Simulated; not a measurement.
# CrSe6Mg, a composed functional: a self-consistent calculation at fixed positions

Program: an electronic-structure code (development build), plane waves with its own PAW datasets. The cell is a known structure type with other elements put in, at an estimated volume. It was generated, and needn't be a real material.

## Input

Lengths are in Å, energies in eV and positions fractional. Keys for the starting density, mixing and convergence are left out.

```yaml
crystal:
  lattice:
    - [6.455269, 0.0, 0.0]
    - [-3.227635, 5.590433, 0.0]
    - [0.0, -3.726951, 5.555006]
  atoms:
    - { symbol: Cr, position: [0.0, 0.0, 0.0] }
    - { symbol: Se, position: [0.245, 0.9, 0.76] }
    - { symbol: Se, position: [0.86, 0.105, 0.76] }
    - { symbol: Se, position: [0.655, 0.515, 0.76] }
    - { symbol: Se, position: [0.755, 0.1, 0.24] }
    - { symbol: Se, position: [0.14, 0.895, 0.24] }
    - { symbol: Se, position: [0.345, 0.485, 0.24] }
    - { symbol: Mg, position: [0.5, 0.0, 0.5] }
kpoints:
  mp_grid: { grid: [4, 4, 3], shift: [0.0, 0.0, 0.5] }
magnetization:
  spin_polarized: false
scf:
  occupations: { method: fermi_dirac, width: 0.1109 }
  lower_state_search: "off"
hamiltonian:
  pseudopotentials: { kind: paw }
  xc: { exchange: r2scan, correlation: pbe }
total_charge: -1
basis:
  ecutwfc: 500
```

## Result

- Free energy: -38166.3936 eV per cell, -4770.7992 eV per atom (its zero depends on the PAW datasets)
- Energy extrapolated to zero smearing: -38166.1855 eV per cell
- Valence electrons: 121
- k-points at the start of the run: 26
- Spin: not polarised

Electrons near each atom are the smooth valence density's integral over a sphere (radii in Å: Cr 1.40, Se 1.40, Mg 1.40). The spheres may overlap, only waves up to 11 Å⁻¹ are summed, and the values aren't ionic charges.

| Atom | Electrons |
|---|---|
| Cr 1 | 13.92 |
| Se 2 | 15.01 |
| Se 3 | 15.01 |
| Se 4 | 15.01 |
| Se 5 | 15.01 |
| Se 6 | 15.01 |
| Se 7 | 15.01 |
| Mg 8 | 9.46 |

Long-wave Fourier components of the smooth valence density, as its integral over the cell times exp(-iG·r), in electrons:

| h k l | d, Å | Re | Im |
|---|---|---|---|
| 0 0 1 | 5.555 | 8.75 | 0.00 |
| 1 -1 0 | 5.300 | 6.36 | 0.00 |
| 0 1 -1 | 5.300 | 6.35 | 0.00 |
| 1 0 0 | 5.300 | 6.37 | 0.00 |
| 0 1 0 | 4.642 | 35.9 | 0.00 |
| 1 -1 1 | 4.642 | 35.9 | 0.00 |
| 1 0 -1 | 4.642 | 35.9 | 0.00 |
| 1 0 1 | 3.341 | 3.67 | 0.00 |
| 1 -1 -1 | 3.341 | 3.67 | 0.00 |
| 0 1 -2 | 3.341 | 3.68 | 0.00 |
| 1 -2 1 | 3.228 | -12.9 | 0.00 |
| 2 -1 0 | 3.228 | -12.9 | 0.00 |
| 1 1 -1 | 3.228 | -12.9 | 0.00 |
| 1 0 -2 | 2.863 | 1.49 | 0.00 |

This state isn't known to be the ground state.
